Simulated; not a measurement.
# Cs2Al2F8, a composed functional: a self-consistent calculation at fixed positions

Program: an electronic-structure code (development build), plane waves with its own PAW datasets. The cell is a known structure type with other elements put in, at an estimated volume. It was generated, and needn't be a real material.

## Input

Lengths are in Å, energies in eV and positions fractional. Keys for the starting density, mixing and convergence are left out.

```yaml
crystal:
  lattice:
    - [0.0, 5.535703, 0.0]
    - [5.535703, 0.0, 0.0]
    - [2.767851, 2.767851, -6.894059]
  atoms:
    - { symbol: Cs, position: [0.75, 0.25, 0.5] }
    - { symbol: Cs, position: [0.25, 0.75, 0.5] }
    - { symbol: Al, position: [0.0, 0.0, 0.0] }
    - { symbol: Al, position: [0.5, 0.5, 0.0] }
    - { symbol: F, position: [0.2237, 0.2763, 0.0] }
    - { symbol: F, position: [0.2763, 0.7763, 0.0] }
    - { symbol: F, position: [0.7763, 0.7237, 0.0] }
    - { symbol: F, position: [0.7237, 0.2237, 0.0] }
    - { symbol: F, position: [0.1371, 0.1371, 0.7258] }
    - { symbol: F, position: [0.3629, 0.3629, 0.2742] }
    - { symbol: F, position: [0.8629, 0.8629, 0.2742] }
    - { symbol: F, position: [0.6371, 0.6371, 0.7258] }
kpoints:
  mp_grid: { grid: [4, 4, 3], shift: [0.5, 0.5, 0.5] }
magnetization:
  spin_polarized: false
scf:
  occupations: { method: fermi_dirac }
  lower_state_search: "off"
hamiltonian:
  pseudopotentials: { kind: paw }
  xc: { exchange: rpw86, correlation: pbe }
basis:
  ecutwfc: 420
```

## Result

- Free energy: -19087.6303 eV per cell, -1590.6359 eV per atom (its zero depends on the PAW datasets)
- Energy extrapolated to zero smearing: -19087.6303 eV per cell
- Valence electrons: 80
- k-points at the start of the run: 16
- Spin: not polarised

Electrons near each atom are the smooth valence density's integral over a sphere (radii in Å: Cs 1.40, Al 1.40, F 0.96). The spheres may overlap, only waves up to 11 Å⁻¹ are summed, and the values aren't ionic charges.

| Atom | Electrons |
|---|---|
| Cs 1 | 6.67 |
| Cs 2 | 6.67 |
| Al 3 | 2.93 |
| Al 4 | 2.93 |
| F 5 | 6.73 |
| F 6 | 6.73 |
| F 7 | 6.73 |
| F 8 | 6.73 |
| F 9 | 6.71 |
| F 10 | 6.71 |
| F 11 | 6.71 |
| F 12 | 6.71 |

Long-wave Fourier components of the smooth valence density, as its integral over the cell times exp(-iG·r), in electrons:

| h k l | d, Å | Re | Im |
|---|---|---|---|
| 0 0 1 | 6.894 | 12.8 | 0.00 |
| 1 1 1 | 3.914 | 16.6 | 0.00 |
| 1 -1 0 | 3.914 | 16.6 | 0.00 |
| 0 0 2 | 3.447 | 9.59 | 0.00 |
| 1 1 0 | 3.404 | 4.34 | 0.00 |
| 1 -1 1 | 3.404 | 4.34 | 0.00 |
| 1 -1 -1 | 3.404 | 4.34 | 0.00 |
| 1 1 2 | 3.404 | 4.34 | 0.00 |
| 0 2 1 | 2.768 | 6.61 | 0.00 |
| 2 0 1 | 2.768 | 6.61 | 0.00 |
| 1 1 -1 | 2.587 | -23.8 | 0.00 |
| 1 1 3 | 2.587 | -23.8 | 0.00 |
| 1 -1 2 | 2.587 | -23.8 | 0.00 |
| 1 -1 -2 | 2.587 | -23.8 | 0.00 |

This state isn't known to be the ground state.
